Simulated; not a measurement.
# Sb8Te8Se4S, r2SCAN: a self-consistent calculation at fixed positions

Program: an electronic-structure code (development build), plane waves with its own PAW datasets. The cell is a crystal's, with a point defect. It was generated, and needn't be a real material. It carries a charge of -1 e.

## Input

Lengths are in Å, energies in eV and positions fractional. Keys for the starting density, mixing and convergence are left out.

```yaml
crystal:
  lattice:
    - [6.436098, 3.71462, 0.003948]
    - [-4.318318, 7.47702, -0.017779]
    - [2.16066, 1.222578, 10.243808]
  atoms:
    - { symbol: Sb, position: [0.09681, 0.275125, 0.179403] }
    - { symbol: Sb, position: [0.099809, 0.743102, 0.212889] }
    - { symbol: Sb, position: [0.676608, 0.031396, 0.190474] }
    - { symbol: Sb, position: [0.586512, 0.52327, 0.173552] }
    - { symbol: Sb, position: [0.384585, 0.503853, 0.823682] }
    - { symbol: Sb, position: [0.375147, 0.998977, 0.819743] }
    - { symbol: Sb, position: [0.926483, 0.227591, 0.807946] }
    - { symbol: Sb, position: [0.905307, 0.718531, 0.790934] }
    - { symbol: Te, position: [0.220357, 0.502352, 0.353982] }
    - { symbol: Te, position: [0.220022, 0.959044, 0.37683] }
    - { symbol: Te, position: [0.727954, 0.747992, 0.357338] }
    - { symbol: Te, position: [0.743458, 0.301589, 0.370306] }
    - { symbol: Te, position: [0.292838, 0.719667, 0.640759] }
    - { symbol: Te, position: [0.29202, 0.247089, 0.658712] }
    - { symbol: Te, position: [0.81665, 0.997222, 0.612207] }
    - { symbol: Te, position: [0.783501, 0.48426, 0.647538] }
    - { symbol: Se, position: [0.007342, 0.003185, 0.991589] }
    - { symbol: Se, position: [0.00153, 0.537277, 0.001114] }
    - { symbol: Se, position: [0.470066, 0.769792, 0.024258] }
    - { symbol: Se, position: [0.491624, 0.267658, 0.020094] }
    - { symbol: S, position: [0.4526, 0.479164, 0.474652] }
kpoints:
  mp_grid: { grid: [3, 2, 2], shift: [0.5, 0.5, 0.5] }
magnetization:
  spin_polarized: false
scf:
  occupations: { method: fermi_dirac }
  lower_state_search: "off"
hamiltonian:
  pseudopotentials: { kind: paw }
  xc: r2scan
total_charge: -1
basis:
  ecutwfc: 500
```

## Result

- Free energy: -130759.6620 eV per cell, -6226.6506 eV per atom (its zero depends on the PAW datasets)
- Energy extrapolated to zero smearing: -130759.5475 eV per cell
- Valence electrons: 319
- k-points at the start of the run: 6
- Spin: not polarised

Electrons near each atom are the smooth valence density's integral over a sphere (radii in Å: Sb 1.40, Te 1.40, Se 1.40, S 1.32). The spheres may overlap, only waves up to 11 Å⁻¹ are summed, and the values aren't ionic charges.

| Atom | Electrons |
|---|---|
| Sb 1 | 12.88 |
| Sb 2 | 13.02 |
| Sb 3 | 12.81 |
| Sb 4 | 12.88 |
| Sb 5 | 12.88 |
| Sb 6 | 12.87 |
| Sb 7 | 12.88 |
| Sb 8 | 12.90 |
| Te 9 | 14.20 |
| Te 10 | 14.02 |
| Te 11 | 14.08 |
| Te 12 | 14.07 |
| Te 13 | 14.05 |
| Te 14 | 14.11 |
| Te 15 | 13.96 |
| Te 16 | 14.09 |
| Se 17 | 14.91 |
| Se 18 | 14.88 |
| Se 19 | 14.86 |
| Se 20 | 14.87 |
| S 21 | 5.45 |

Long-wave Fourier components of the smooth valence density, as the integral over the cell of the density times exp(-iG·r), in electrons:

| h k l | d, Å | Re | Im |
|---|---|---|---|
| 0 0 1 | 10.242 | 19.5 | -3.51 |
| 0 1 0 | 8.634 | -16.1 | 5.57 |
| 1 0 0 | 7.221 | 7.28 | -7.48 |
| 1 0 1 | 6.692 | 8.52 | -3.27 |
| 0 1 -1 | 6.615 | -1.99 | -6.88 |
| 0 1 1 | 6.588 | 10.1 | 1.14 |
| 1 1 0 | 5.541 | 17.0 | 4.07 |
| 1 -1 0 | 5.537 | 5.18 | 1.44 |
| 1 0 -1 | 5.338 | -8.04 | -9.20 |
| 1 -1 1 | 5.295 | 4.14 | 5.36 |
| 1 1 1 | 5.284 | -1.50 | -5.03 |
| 0 0 2 | 5.121 | -26.1 | -3.55 |
| 1 0 2 | 4.738 | -2.49 | 6.52 |
| 1 1 -1 | 4.546 | -13.2 | 5.40 |

This state isn't known to be the ground state.
